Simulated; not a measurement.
# Na4O8Cr2, a composed functional: a self-consistent calculation at fixed positions

Program: an electronic-structure code (development build), plane waves with its own PAW datasets. The cell matches entry 2107101 of the Crystallography Open Database, at 0.963 times its volume per atom.

## Input

Lengths are in Å, energies in eV and positions fractional. Keys for the starting density, mixing and convergence are left out.

```yaml
crystal:
  lattice:
    - [2.89473128, 4.56826323, 0.0]
    - [2.89473128, -4.56826323, 0.0]
    - [0.0, 0.0, -7.05658648]
  atoms:
    - { symbol: Na, position: [0.1882, 0.8118, 0.75] }
    - { symbol: Na, position: [0.8118, 0.1882, 0.25] }
    - { symbol: O, position: [0.72758, 0.81244, 0.75] }
    - { symbol: O, position: [0.27242, 0.18756, 0.25] }
    - { symbol: O, position: [0.81244, 0.72758, 0.25] }
    - { symbol: O, position: [0.18756, 0.27242, 0.75] }
    - { symbol: O, position: [0.24929, 0.75071, 0.43598] }
    - { symbol: O, position: [0.75071, 0.24929, 0.93598] }
    - { symbol: O, position: [0.75071, 0.24929, 0.56402] }
    - { symbol: O, position: [0.24929, 0.75071, 0.06402] }
    - { symbol: Na, position: [0.5, 0.5, 0.0] }
    - { symbol: Na, position: [0.5, 0.5, 0.5] }
    - { symbol: Cr, position: [0.85361, 0.14639, 0.75] }
    - { symbol: Cr, position: [0.14639, 0.85361, 0.25] }
kpoints:
  mp_grid: { grid: [4, 4, 3], shift: [0.0, 0.0, 0.0] }
magnetization:
  spin_polarized: false
scf:
  occupations: { method: tetrahedron }
  lower_state_search: "off"
hamiltonian:
  pseudopotentials: { kind: paw }
  xc: { exchange: { rpw86: 0.59, rpbe: 0.41 }, correlation: pbesol }
basis:
  ecutwfc: 420
```

## Result

- Free energy: -17364.2704 eV per cell, -1240.3050 eV per atom (its zero depends on the PAW datasets)
- Valence electrons: 112
- k-points at the start of the run: 14
- Spin: not polarised

Electrons near each atom are the smooth valence density's integral over a sphere (radii in Å: Na 1.40, O 0.95, Cr 1.40). The spheres may overlap, only waves up to 11 Å⁻¹ are summed, and the values aren't ionic charges.

| Atom | Electrons |
|---|---|
| Na 1 | 8.32 |
| Na 2 | 8.32 |
| O 3 | 5.73 |
| O 4 | 5.73 |
| O 5 | 5.73 |
| O 6 | 5.73 |
| O 7 | 5.74 |
| O 8 | 5.74 |
| O 9 | 5.74 |
| O 10 | 5.74 |
| Na 11 | 8.40 |
| Na 12 | 8.40 |
| Cr 13 | 17.24 |
| Cr 14 | 17.24 |

Long-wave Fourier components of the smooth valence density, as its integral over the cell times exp(-iG·r), in electrons:

| h k l | d, Å | Re | Im |
|---|---|---|---|
| 0 1 0 | 4.890 | 7.00 | 0.00 |
| 1 0 0 | 4.890 | 7.00 | 0.00 |
| 1 -1 0 | 4.568 | -4.50 | 0.00 |
| 0 1 1 | 4.019 | 12.2 | 0.00 |
| 0 1 -1 | 4.019 | -12.2 | 0.00 |
| 1 0 1 | 4.019 | -12.2 | 0.00 |
| 1 0 -1 | 4.019 | 12.2 | 0.00 |
| 1 -1 1 | 3.835 | -20.4 | 0.00 |
| 1 -1 -1 | 3.835 | 20.4 | 0.00 |
| 0 0 2 | 3.528 | -26.0 | 0.00 |
| 1 1 0 | 2.895 | 44.6 | 0.00 |
| 0 1 2 | 2.861 | -30.9 | 0.00 |
| 0 1 -2 | 2.861 | -30.9 | 0.00 |
| 1 0 2 | 2.861 | -30.9 | 0.00 |

This state isn't known to be the ground state.
